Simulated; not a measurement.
# PrV3, PBE: a self-consistent calculation at fixed positions

Program: an electronic-structure code (development build), plane waves with its own PAW datasets. The system is an isolated atom, molecule or cluster in a periodic box.

## Input

Lengths are in Å, energies in eV and positions fractional. Keys for the starting density, mixing and convergence are left out.

```yaml
crystal:
  lattice:
    - [16.839674, 0.0, 0.0]
    - [0.0, 16.839674, 0.0]
    - [0.0, 0.0, 16.839674]
  atoms:
    - { symbol: Pr, position: [0.5, 0.5, 0.5], spin: 2 }
    - { symbol: V, position: [0.655375168, 0.589705804, 0.5], spin: 2 }
    - { symbol: V, position: [0.499984461, 0.679438522, 0.5], spin: 2 }
    - { symbol: V, position: [0.577695354, 0.634572163, 0.378325872], spin: 2 }
kpoints:
  mp_grid: { grid: [1, 1, 1], shift: [0.0, 0.0, 0.0] }
magnetization:
  spin_polarized: true
scf:
  occupations: { method: fermi_dirac }
hamiltonian:
  pseudopotentials: { kind: paw }
  xc: pbe
basis:
  ecutwfc: 420
```

## Result

- Free energy: -15659.4572 eV per cell, -3914.8643 eV per atom (its zero depends on the PAW datasets)
- Energy extrapolated to zero smearing: -15659.2481 eV per cell
- Valence electrons: 52
- k-points at the start of the run: 1
- Spin: collinear
- Total spin moment of the cell: about 6.3 μB

Electrons near each atom are the smooth valence density's integral over a sphere (radii in Å: Pr 1.40, V 1.40). The spheres may overlap, only waves up to 11 Å⁻¹ are summed, and the values aren't ionic charges. The spin moments are the program's own, from other spheres that don't overlap.

| Atom | Electrons | Spin moment, μB |
|---|---|---|
| Pr 1 | 10.48 | 2.60 |
| V 2 | 11.81 | 2.48 |
| V 3 | 11.81 | 2.49 |
| V 4 | 11.89 | -2.44 |

Long-wave Fourier components of the smooth valence density, as its integral over the cell times exp(-iG·r), in electrons:

| h k l | d, Å | Re | Im |
|---|---|---|---|
| 0 0 1 | 16.840 | -47.3 | -8.90 |
| 0 1 0 | 16.840 | -37.3 | 28.1 |
| 1 0 0 | 16.840 | -43.8 | 16.7 |
| 0 1 1 | 11.907 | 40.7 | -19.2 |
| 0 1 -1 | 11.907 | 27.7 | -30.8 |
| 1 0 1 | 11.907 | 43.8 | -7.04 |
| 1 0 -1 | 11.907 | 35.7 | -22.4 |
| 1 1 0 | 11.907 | 20.9 | -36.3 |
| 1 -1 0 | 11.907 | 40.8 | 10.8 |
| 1 1 1 | 9.722 | -27.9 | 30.3 |
| 1 1 -1 | 9.722 | -11.3 | 34.4 |
| 1 -1 1 | 9.722 | -33.8 | -17.4 |
| 1 -1 -1 | 9.722 | -39.7 | -1.43 |
| 0 0 2 | 8.420 | 36.2 | 12.3 |

This state isn't known to be the ground state.
